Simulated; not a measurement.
# Sr2CrCuO6, r2SCAN: a self-consistent calculation at fixed positions

Program: an electronic-structure code (development build), plane waves with its own PAW datasets. The cell is a known structure type with other elements put in, at an estimated volume. It was generated, and needn't be a real material.

## Input

Lengths are in Å, energies in eV and positions fractional. Keys for the starting density, mixing and convergence are left out.

```yaml
crystal:
  lattice:
    - [0.0, 5.5332787, 0.0]
    - [5.5332787, 0.0, 0.0]
    - [2.76663885, 2.76663885, -3.9257388]
  atoms:
    - { symbol: Sr, position: [0.75, 0.25, 0.5] }
    - { symbol: Sr, position: [0.25, 0.75, 0.5] }
    - { symbol: Cr, position: [0.5, 0.5, 0.0] }
    - { symbol: Cu, position: [0.0, 0.0, 0.0] }
    - { symbol: O, position: [0.235, 0.235, 0.53] }
    - { symbol: O, position: [0.765, 0.765, 0.47] }
    - { symbol: O, position: [0.248, 0.248, 0.0] }
    - { symbol: O, position: [0.248, 0.752, 0.0] }
    - { symbol: O, position: [0.752, 0.752, 0.0] }
    - { symbol: O, position: [0.752, 0.248, 0.0] }
kpoints:
  mp_grid: { grid: [4, 4, 5], shift: [0.0, 0.0, 0.0] }
magnetization:
  spin_polarized: false
scf:
  occupations: { method: tetrahedron }
  lower_state_search: "off"
hamiltonian:
  pseudopotentials: { kind: paw }
  xc: r2scan
basis:
  ecutwfc: 500
```

## Result

- Free energy: -20539.3744 eV per cell, -2053.9374 eV per atom (its zero depends on the PAW datasets)
- Valence electrons: 89
- k-points at the start of the run: 27
- Spin: not polarised

Electrons near each atom are the smooth valence density's integral over a sphere (radii in Å: Sr 1.40, Cr 1.40, Cu 1.40, O 0.95). The spheres may overlap, only waves up to 11 Å⁻¹ are summed, and the values aren't ionic charges.

| Atom | Electrons |
|---|---|
| Sr 1 | 8.01 |
| Sr 2 | 8.01 |
| Cr 3 | 13.81 |
| Cu 4 | 19.92 |
| O 5 | 5.66 |
| O 6 | 5.66 |
| O 7 | 5.65 |
| O 8 | 5.65 |
| O 9 | 5.65 |
| O 10 | 5.65 |

Long-wave Fourier components of the smooth valence density, as its integral over the cell times exp(-iG·r), in electrons:

| h k l | d, Å | Re | Im |
|---|---|---|---|
| 1 0 1 | 4.523 | 6.53 | 0.00 |
| 0 1 0 | 4.523 | 6.53 | 0.00 |
| 0 1 1 | 4.523 | 6.53 | 0.00 |
| 1 0 0 | 4.523 | 6.53 | 0.00 |
| 0 0 1 | 3.926 | 24.7 | 0.00 |
| 1 1 1 | 3.913 | 24.6 | 0.00 |
| 1 -1 0 | 3.913 | 24.6 | 0.00 |
| 1 1 0 | 2.771 | 22.5 | 0.00 |
| 1 1 2 | 2.771 | 22.5 | 0.00 |
| 1 -1 1 | 2.771 | 22.5 | 0.00 |
| 1 -1 -1 | 2.771 | 22.5 | 0.00 |
| 0 2 1 | 2.767 | 22.3 | 0.00 |
| 2 0 1 | 2.767 | 22.3 | 0.00 |
| 0 1 2 | 2.366 | 3.20 | 0.00 |

This state isn't known to be the ground state.
